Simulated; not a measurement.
# Fe2Cs2S4, r2SCAN: a self-consistent calculation at fixed positions

Program: an electronic-structure code (development build), plane waves with its own PAW datasets. The cell is a known structure type with other elements put in, then strained and with its atoms displaced. It was generated, and needn't be a real material.

## Input

Lengths are in Å, energies in eV and positions fractional. Keys for the starting density, mixing and convergence are left out.

```yaml
crystal:
  lattice:
    - [3.549712, 5.776621, -0.013393]
    - [3.533913, -5.766719, 0.02046]
    - [2.119861, 0.017819, -5.016572]
  atoms:
    - { symbol: Fe, position: [0.019337, 0.025954, 0.73595] }
    - { symbol: Fe, position: [0.967064, 0.998619, 0.245283] }
    - { symbol: Cs, position: [0.327749, 0.620925, 0.775402] }
    - { symbol: Cs, position: [0.604659, 0.308359, 0.247026] }
    - { symbol: S, position: [0.338377, 0.126147, 0.882405] }
    - { symbol: S, position: [0.884705, 0.67317, 0.595868] }
    - { symbol: S, position: [0.711832, 0.903238, 0.093723] }
    - { symbol: S, position: [0.061284, 0.29231, 0.371337] }
kpoints:
  mp_grid: { grid: [3, 3, 4], shift: [0.0, 0.5, 0.5] }
magnetization:
  spin_polarized: false
scf:
  occupations: { method: fermi_dirac, width: 0.0668 }
  lower_state_search: "off"
hamiltonian:
  pseudopotentials: { kind: paw }
  xc: r2scan
basis:
  ecutwfc: 500
```

## Result

- Free energy: -23970.7674 eV per cell, -2996.3459 eV per atom (its zero depends on the PAW datasets)
- Energy extrapolated to zero smearing: -23970.7105 eV per cell
- Valence electrons: 74
- k-points at the start of the run: 18
- Spin: not polarised

Electrons near each atom are the smooth valence density's integral over a sphere (radii in Å: Fe 1.40, Cs 1.40, S 1.32). The spheres may overlap, only waves up to 11 Å⁻¹ are summed, and the values aren't ionic charges.

| Atom | Electrons |
|---|---|
| Fe 1 | 15.75 |
| Fe 2 | 16.25 |
| Cs 3 | 6.72 |
| Cs 4 | 6.74 |
| S 5 | 5.28 |
| S 6 | 5.21 |
| S 7 | 5.59 |
| S 8 | 5.45 |

Long-wave Fourier components of the smooth valence density, as the integral over the cell of the density times exp(-iG·r), in electrons:

| h k l | d, Å | Re | Im |
|---|---|---|---|
| 1 -1 0 | 5.772 | 29.6 | 3.25 |
| 1 0 0 | 5.683 | 24.6 | 1.41 |
| 0 1 0 | 5.681 | 25.4 | -4.84 |
| 0 0 1 | 5.019 | 0.45 | -0.22 |
| 1 0 1 | 4.625 | 5.29 | -1.13 |
| 0 1 1 | 4.604 | -2.01 | -2.25 |
| 1 -1 1 | 3.798 | 2.20 | 1.58 |
| 1 -1 -1 | 3.776 | -2.70 | 0.85 |
| 1 1 1 | 3.407 | 5.43 | 1.58 |
| 2 -1 0 | 3.315 | 27.3 | 7.51 |
| 1 -2 0 | 3.314 | 29.2 | 3.68 |
| 1 1 0 | 3.264 | 19.7 | 2.17 |
| 0 1 -1 | 3.258 | 9.06 | 1.74 |
| 1 0 -1 | 3.252 | -17.0 | -0.43 |

This state isn't known to be the ground state. Spin polarisation was switched off, and a magnetic state may lie much lower.
